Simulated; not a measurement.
# Sn4F10O2, RPBE: a self-consistent calculation at fixed positions

Program: an electronic-structure code (development build), plane waves with its own PAW datasets. The cell is a known structure type with other elements put in, at an estimated volume, with no exact symmetry. It was generated, and needn't be a real material.

## Input

Lengths are in Å, energies in eV and positions fractional. Keys for the starting density, mixing and convergence are left out.

```yaml
crystal:
  lattice:
    - [4.55606946, 3.15728811, 0.10066576]
    - [4.4469142, -3.0067747, 0.06410045]
    - [-1.0306615, -3.13717694, -7.21043773]
  atoms:
    - { symbol: Sn, position: [0.683823, 0.03611, 0.668083] }
    - { symbol: Sn, position: [0.297102, 0.968951, 0.337005] }
    - { symbol: Sn, position: [0.998628, 0.510186, 0.509234] }
    - { symbol: Sn, position: [0.506736, 0.493798, 0.002884] }
    - { symbol: F, position: [0.77933, 0.270733, 0.507387] }
    - { symbol: F, position: [0.212738, 0.728986, 0.489041] }
    - { symbol: F, position: [0.142552, 0.393872, 0.755412] }
    - { symbol: F, position: [0.833388, 0.605593, 0.23726] }
    - { symbol: F, position: [0.120043, 0.872745, 0.800311] }
    - { symbol: F, position: [0.327606, 0.708118, 0.190082] }
    - { symbol: F, position: [0.937228, 0.106218, 0.196888] }
    - { symbol: F, position: [0.639549, 0.291278, 0.783075] }
    - { symbol: F, position: [0.654005, 0.811665, 0.85844] }
    - { symbol: F, position: [0.337124, 0.221292, 0.147952] }
    - { symbol: O, position: [0.698825, 0.77999, 0.512841] }
    - { symbol: O, position: [0.289185, 0.207646, 0.502137] }
kpoints:
  mp_grid: { grid: [4, 4, 3], shift: [0.5, 0.5, 0.5] }
magnetization:
  spin_polarized: false
scf:
  occupations: { method: methfessel_paxton, width: 0.0635 }
  lower_state_search: "off"
hamiltonian:
  pseudopotentials: { kind: paw }
  xc: rpbe
basis:
  ecutwfc: 420
```

## Result

- Free energy: -33370.1252 eV per cell, -2085.6328 eV per atom (its zero depends on the PAW datasets)
- Energy extrapolated to zero smearing: -33370.1252 eV per cell
- Valence electrons: 138
- k-points at the start of the run: 24
- Spin: not polarised

Electrons near each atom are the smooth valence density's integral over a sphere (radii in Å: Sn 1.40, F 0.96, O 0.95). The spheres may overlap, only waves up to 11 Å⁻¹ are summed, and the values aren't ionic charges.

| Atom | Electrons |
|---|---|
| Sn 1 | 13.79 |
| Sn 2 | 13.78 |
| Sn 3 | 14.00 |
| Sn 4 | 12.01 |
| F 5 | 6.81 |
| F 6 | 6.85 |
| F 7 | 6.87 |
| F 8 | 6.77 |
| F 9 | 6.75 |
| F 10 | 6.81 |
| F 11 | 6.91 |
| F 12 | 6.93 |
| F 13 | 6.77 |
| F 14 | 6.73 |
| O 15 | 6.05 |
| O 16 | 6.04 |

Long-wave Fourier components of the smooth valence density, as its integral over the cell times exp(-iG·r), in electrons:

| h k l | d, Å | Re | Im |
|---|---|---|---|
| 0 0 1 | 7.173 | -19.8 | 1.27 |
| 1 0 -1 | 4.998 | 0.10 | 1.80 |
| 0 1 0 | 4.829 | -0.07 | 0.23 |
| 1 0 0 | 4.699 | -4.10 | -2.27 |
| 0 1 1 | 4.604 | -1.54 | 0.50 |
| 1 1 0 | 4.448 | -1.55 | -0.30 |
| 1 1 -1 | 4.067 | 42.1 | 2.54 |
| 1 0 -2 | 3.685 | -11.7 | 1.87 |
| 0 1 -1 | 3.593 | -11.8 | 0.05 |
| 0 0 2 | 3.586 | -2.98 | -4.06 |
| 1 1 1 | 3.546 | -3.77 | -2.00 |
| 1 0 1 | 3.344 | -32.6 | -2.36 |
| 0 1 2 | 3.327 | -33.2 | 4.38 |
| 1 -1 -1 | 3.081 | 38.9 | 6.19 |

This state isn't known to be the ground state.
